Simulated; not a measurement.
# V3Pd, a composed functional: a self-consistent calculation at fixed positions

Program: an electronic-structure code (development build), plane waves with its own PAW datasets. The cell is a known structure type with other elements put in, at an estimated volume. It was generated, and needn't be a real material.

## Input

Lengths are in Å, energies in eV and positions fractional. Keys for the starting density, mixing and convergence are left out.

```yaml
crystal:
  lattice:
    - [3.855609, 0.0, 0.0]
    - [0.0, 3.855609, 0.0]
    - [0.0, 0.0, 3.855609]
  atoms:
    - { symbol: V, position: [0.0, 0.5, 0.5] }
    - { symbol: V, position: [0.5, 0.0, 0.5] }
    - { symbol: V, position: [0.5, 0.5, 0.0] }
    - { symbol: Pd, position: [0.0, 0.0, 0.0] }
kpoints:
  mp_grid: { grid: [3, 3, 3], shift: [0, 0, 0] }
magnetization:
  spin_polarized: false
scf:
  occupations: { method: fermi_dirac }
hamiltonian:
  pseudopotentials: { kind: paw }
  xc:
    exchange: hjs_pbesol
    correlation: pbesol
    exx: { coeff: 0.279, omega: 0.191 }
basis:
  ecutwfc: 420
```

## Result

The hybrid ran on the mesh above. Its free energy and density were then corrected to a 5×5×5 mesh, by adding the change that a PBEsol run showed between the two meshes.

- Free energy: -15606.4645 eV per cell, -3901.6161 eV per atom (its zero depends on the PAW datasets)
- Valence electrons: 57
- k-points at the start of the run: 4
- Spin: not polarised

Electrons near each atom are the smooth valence density's integral over a sphere (radii in Å: V 1.40, Pd 1.40). The spheres may overlap, only waves up to 11 Å⁻¹ are summed, and the values aren't ionic charges.

| Atom | Electrons |
|---|---|
| V 1 | 12.23 |
| V 2 | 12.23 |
| V 3 | 12.23 |
| Pd 4 | 17.65 |

Long-wave Fourier components of the smooth valence density, as the integral over the cell of the density times exp(-iG·r), in electrons:

| h k l | d, Å | Re | Im |
|---|---|---|---|
| 0 0 1 | 3.856 | 3.97 | 0.00 |
| 0 1 0 | 3.856 | 3.97 | 0.00 |
| 1 0 0 | 3.856 | 3.97 | 0.00 |
| 0 1 1 | 2.726 | 3.13 | 0.00 |
| 0 1 -1 | 2.726 | 3.13 | 0.00 |
| 1 0 1 | 2.726 | 3.13 | 0.00 |
| 1 0 -1 | 2.726 | 3.13 | 0.00 |
| 1 1 0 | 2.726 | 3.13 | 0.00 |
| 1 -1 0 | 2.726 | 3.13 | 0.00 |
| 1 1 1 | 2.226 | 27.4 | 0.00 |
| 1 1 -1 | 2.226 | 27.4 | 0.00 |
| 1 -1 1 | 2.226 | 27.4 | 0.00 |
| 1 -1 -1 | 2.226 | 27.4 | 0.00 |
| 0 0 2 | 1.928 | 22.9 | 0.00 |

This state isn't known to be the ground state.
